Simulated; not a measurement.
# F3HfLa, revPBE: a self-consistent calculation at fixed positions

Program: an electronic-structure code (development build), plane waves with its own PAW datasets. The cell is a known structure type with other elements put in, at an estimated volume. It was generated, and needn't be a real material.

## Input

Lengths are in Å, energies in eV and positions fractional. Keys for the starting density, mixing and convergence are left out.

```yaml
crystal:
  lattice:
    - [4.118026, 0.0, 0.0]
    - [0.0, 4.118026, 0.0]
    - [0.0, 0.0, 4.118026]
  atoms:
    - { symbol: F, position: [0.5, 0.5, 0.0] }
    - { symbol: F, position: [0.0, 0.5, 0.5] }
    - { symbol: F, position: [0.5, 0.0, 0.5] }
    - { symbol: Hf, position: [0.5, 0.5, 0.5] }
    - { symbol: La, position: [0.0, 0.0, 0.0] }
kpoints:
  mp_grid: { grid: [5, 5, 5], shift: [0.0, 0.0, 0.0] }
magnetization:
  spin_polarized: false
scf:
  occupations: { method: fermi_dirac }
  lower_state_search: "off"
hamiltonian:
  pseudopotentials: { kind: paw }
  xc: revpbe
basis:
  ecutwfc: 420
```

## Result

- Free energy: -24416.3512 eV per cell, -4883.2702 eV per atom (its zero depends on the PAW datasets)
- Energy extrapolated to zero smearing: -24416.2355 eV per cell
- Valence electrons: 58
- k-points at the start of the run: 10
- Spin: not polarised

Electrons near each atom are the smooth valence density's integral over a sphere (radii in Å: F 0.96, Hf 1.40, La 1.40). The spheres may overlap, only waves up to 11 Å⁻¹ are summed, and the values aren't ionic charges.

| Atom | Electrons |
|---|---|
| F 1 | 6.80 |
| F 2 | 6.80 |
| F 3 | 6.80 |
| Hf 4 | 24.69 |
| La 5 | 8.43 |

Long-wave Fourier components of the smooth valence density, as its integral over the cell times exp(-iG·r), in electrons:

| h k l | d, Å | Re | Im |
|---|---|---|---|
| 0 0 1 | 4.118 | -20.4 | 0.00 |
| 0 1 0 | 4.118 | -20.4 | 0.00 |
| 1 0 0 | 4.118 | -20.4 | 0.00 |
| 0 1 1 | 2.912 | 15.7 | 0.00 |
| 0 1 -1 | 2.912 | 15.7 | 0.00 |
| 1 0 1 | 2.912 | 15.7 | 0.00 |
| 1 0 -1 | 2.912 | 15.7 | 0.00 |
| 1 1 0 | 2.912 | 15.7 | 0.00 |
| 1 -1 0 | 2.912 | 15.7 | 0.00 |
| 1 1 1 | 2.377 | 1.83 | 0.00 |
| 1 1 -1 | 2.377 | 1.83 | 0.00 |
| 1 -1 1 | 2.377 | 1.83 | 0.00 |
| 1 -1 -1 | 2.377 | 1.83 | 0.00 |
| 0 0 2 | 2.059 | 26.5 | 0.00 |

This state isn't known to be the ground state.
